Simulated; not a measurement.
# Sr2MoFeO6, a composed functional: a self-consistent calculation at fixed positions

Program: an electronic-structure code (development build), plane waves with its own PAW datasets. The cell matches entry 1526639 of the Crystallography Open Database, at 0.982 times its volume per atom.

## Input

Lengths are in Å, energies in eV and positions fractional. Keys for the starting density, mixing and convergence are left out.

```yaml
crystal:
  lattice:
    - [-2.76970372, 2.76970372, 3.93008777]
    - [2.76970372, -2.76970372, 3.93008777]
    - [2.76970372, 2.76970372, -3.93008777]
  atoms:
    - { symbol: Sr, position: [0.75, 0.25, 0.5] }
    - { symbol: Sr, position: [0.25, 0.75, 0.5] }
    - { symbol: Mo, position: [0.5, 0.5, 0.0] }
    - { symbol: Fe, position: [0.0, 0.0, 0.0] }
    - { symbol: O, position: [0.235, 0.235, 0.0] }
    - { symbol: O, position: [0.765, 0.765, 0.0] }
    - { symbol: O, position: [0.248, 0.248, 0.496] }
    - { symbol: O, position: [0.248, 0.752, 0.0] }
    - { symbol: O, position: [0.752, 0.752, 0.504] }
    - { symbol: O, position: [0.752, 0.248, 0.0] }
kpoints:
  mp_grid: { grid: [4, 4, 5], shift: [0.0, 0.0, 0.0] }
magnetization:
  spin_polarized: false
scf:
  occupations: { method: fermi_dirac, width: 0.075 }
  lower_state_search: "off"
hamiltonian:
  pseudopotentials: { kind: paw }
  xc: { exchange: r2scan, correlation: pbesol }
basis:
  ecutwfc: 500
```

## Result

- Free energy: -20017.5916 eV per cell, -2001.7592 eV per atom (its zero depends on the PAW datasets)
- Energy extrapolated to zero smearing: -20017.5839 eV per cell
- Valence electrons: 86
- k-points at the start of the run: 27
- Spin: not polarised

Electrons near each atom are the smooth valence density's integral over a sphere (radii in Å: Sr 1.40, Mo 1.40, Fe 1.40, O 0.95). The spheres may overlap, only waves up to 11 Å⁻¹ are summed, and the values aren't ionic charges.

| Atom | Electrons |
|---|---|
| Sr 1 | 8.02 |
| Sr 2 | 8.02 |
| Mo 3 | 13.07 |
| Fe 4 | 16.97 |
| O 5 | 5.76 |
| O 6 | 5.76 |
| O 7 | 5.77 |
| O 8 | 5.77 |
| O 9 | 5.77 |
| O 10 | 5.77 |

Long-wave Fourier components of the smooth valence density, as its integral over the cell times exp(-iG·r), in electrons:

| h k l | d, Å | Re | Im |
|---|---|---|---|
| 0 1 0 | 4.528 | 4.51 | 0.00 |
| 0 1 -1 | 4.528 | 4.51 | 0.00 |
| 1 0 0 | 4.528 | 4.51 | 0.00 |
| 1 0 -1 | 4.528 | 4.51 | 0.00 |
| 1 1 -1 | 3.930 | 20.5 | 0.00 |
| 0 0 1 | 3.917 | 20.4 | 0.00 |
| 1 -1 0 | 3.917 | 20.4 | 0.00 |
| 0 2 -1 | 2.774 | 17.6 | 0.00 |
| 1 1 0 | 2.774 | 17.6 | 0.00 |
| 1 1 -2 | 2.774 | 17.6 | 0.00 |
| 2 0 -1 | 2.774 | 17.6 | 0.00 |
| 1 -1 1 | 2.770 | 17.4 | 0.00 |
| 1 -1 -1 | 2.770 | 17.4 | 0.00 |
| 1 2 -2 | 2.369 | 2.17 | 0.00 |

This state isn't known to be the ground state.
